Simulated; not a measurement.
# GeZr, r2SCAN: a self-consistent calculation at fixed positions

Program: an electronic-structure code (development build), plane waves with its own PAW datasets. The cell is a known structure type with other elements put in, at an estimated volume. It was generated, and needn't be a real material.

## Input

Lengths are in Å, energies in eV and positions fractional. Keys for the starting density, mixing and convergence are left out.

```yaml
crystal:
  lattice:
    - [0.0, 2.691067, 2.691067]
    - [2.691067, 0.0, 2.691067]
    - [2.691067, 2.691067, 0.0]
  atoms:
    - { symbol: Ge, position: [0.0, 0.0, 0.0] }
    - { symbol: Zr, position: [0.5, 0.5, 0.5] }
kpoints:
  mp_grid: { grid: [6, 6, 6], shift: [0.0, 0.0, 0.0] }
magnetization:
  spin_polarized: false
scf:
  occupations: { method: fermi_dirac }
  lower_state_search: "off"
hamiltonian:
  pseudopotentials: { kind: paw }
  xc: r2scan
basis:
  ecutwfc: 500
```

## Result

- Free energy: -8499.6104 eV per cell, -4249.8052 eV per atom (its zero depends on the PAW datasets)
- Energy extrapolated to zero smearing: -8499.6020 eV per cell
- Valence electrons: 26
- k-points at the start of the run: 16
- Spin: not polarised

Electrons near each atom are the smooth valence density's integral over a sphere (radii in Å: Ge 1.40, Zr 1.40). The spheres may overlap, only waves up to 11 Å⁻¹ are summed, and the values aren't ionic charges.

| Atom | Electrons |
|---|---|
| Ge 1 | 13.44 |
| Zr 2 | 10.15 |

Long-wave Fourier components of the smooth valence density, as its integral over the cell times exp(-iG·r), in electrons:

| h k l | d, Å | Re | Im |
|---|---|---|---|
| 0 0 1 | 3.107 | 3.83 | 0.00 |
| 0 1 0 | 3.107 | 3.83 | 0.00 |
| 1 0 0 | 3.107 | 3.83 | 0.00 |
| 1 1 1 | 3.107 | 3.83 | 0.00 |
| 0 1 1 | 2.691 | 14.2 | 0.00 |
| 1 0 1 | 2.691 | 14.2 | 0.00 |
| 1 1 0 | 2.691 | 14.2 | 0.00 |
| 0 1 -1 | 1.903 | 9.81 | 0.00 |
| 1 0 -1 | 1.903 | 9.81 | 0.00 |
| 1 1 2 | 1.903 | 9.81 | 0.00 |
| 1 2 1 | 1.903 | 9.81 | 0.00 |
| 1 -1 0 | 1.903 | 9.81 | 0.00 |
| 2 1 1 | 1.903 | 9.81 | 0.00 |
| 0 1 2 | 1.623 | 4.11 | 0.00 |

This state isn't known to be the ground state.
